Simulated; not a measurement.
# Ca2N, HSE06: a self-consistent calculation at fixed positions

Program: an electronic-structure code (development build), plane waves with its own PAW datasets. The cell is strained, with displaced atoms. It was generated, and needn't be a real material.

## Input

Lengths are in Å, energies in eV and positions fractional. Keys for the starting density, mixing and convergence are left out.

```yaml
crystal:
  lattice:
    - [1.801356, 3.183401, -0.017817]
    - [-1.882211, 3.230083, 0.013359]
    - [-1.909616, 1.087764, 6.295552]
  atoms:
    - { symbol: Ca, position: [0.242676, 0.426669, 0.834063] }
    - { symbol: Ca, position: [0.744423, 0.479407, 0.19665] }
    - { symbol: "N", position: [0.000189, 0.003714, 0.996945] }
kpoints:
  mp_grid: { grid: [4, 4, 2], shift: [0, 0, 0] }
magnetization:
  spin_polarized: false
scf:
  occupations: { method: fermi_dirac }
hamiltonian:
  pseudopotentials: { kind: paw }
  xc: hse06
basis:
  ecutwfc: 420
```

## Result

The hybrid ran on the mesh above. Its free energy and density were then corrected to a 6×6×3 mesh, by adding the change that a PBE run showed between the two meshes.

- Free energy: -4020.9998 eV per cell, -1340.3333 eV per atom (its zero depends on the PAW datasets)
- Valence electrons: 25
- k-points at the start of the run: 20
- Spin: not polarised

Electrons near each atom are the smooth valence density's integral over a sphere (radii in Å: Ca 1.40, N 1.02). The spheres may overlap, only waves up to 11 Å⁻¹ are summed, and the values aren't ionic charges.

| Atom | Electrons |
|---|---|
| Ca 1 | 8.64 |
| Ca 2 | 8.53 |
| N 3 | 4.81 |

Long-wave Fourier components of the smooth valence density, as the integral over the cell of the density times exp(-iG·r), in electrons:

| h k l | d, Å | Re | Im |
|---|---|---|---|
| 0 0 1 | 6.280 | 11.8 | -0.56 |
| 0 1 1 | 3.190 | 0.82 | -0.66 |
| 1 1 0 | 3.161 | 1.94 | -0.76 |
| 0 0 2 | 3.140 | -3.55 | 1.60 |
| 1 0 0 | 3.107 | 3.83 | -0.03 |
| 0 1 0 | 3.041 | -7.10 | -3.34 |
| 1 1 1 | 3.033 | -7.02 | -2.62 |
| 1 0 -1 | 3.009 | -6.52 | -1.47 |
| 0 1 2 | 2.681 | 11.0 | 0.80 |
| 1 1 -1 | 2.652 | 10.8 | 3.31 |
| 1 0 1 | 2.605 | 12.2 | -0.47 |
| 1 1 2 | 2.440 | -3.14 | -0.82 |
| 1 0 -2 | 2.439 | -4.18 | -1.74 |
| 0 1 -1 | 2.435 | -2.09 | -2.10 |

This state isn't known to be the ground state.
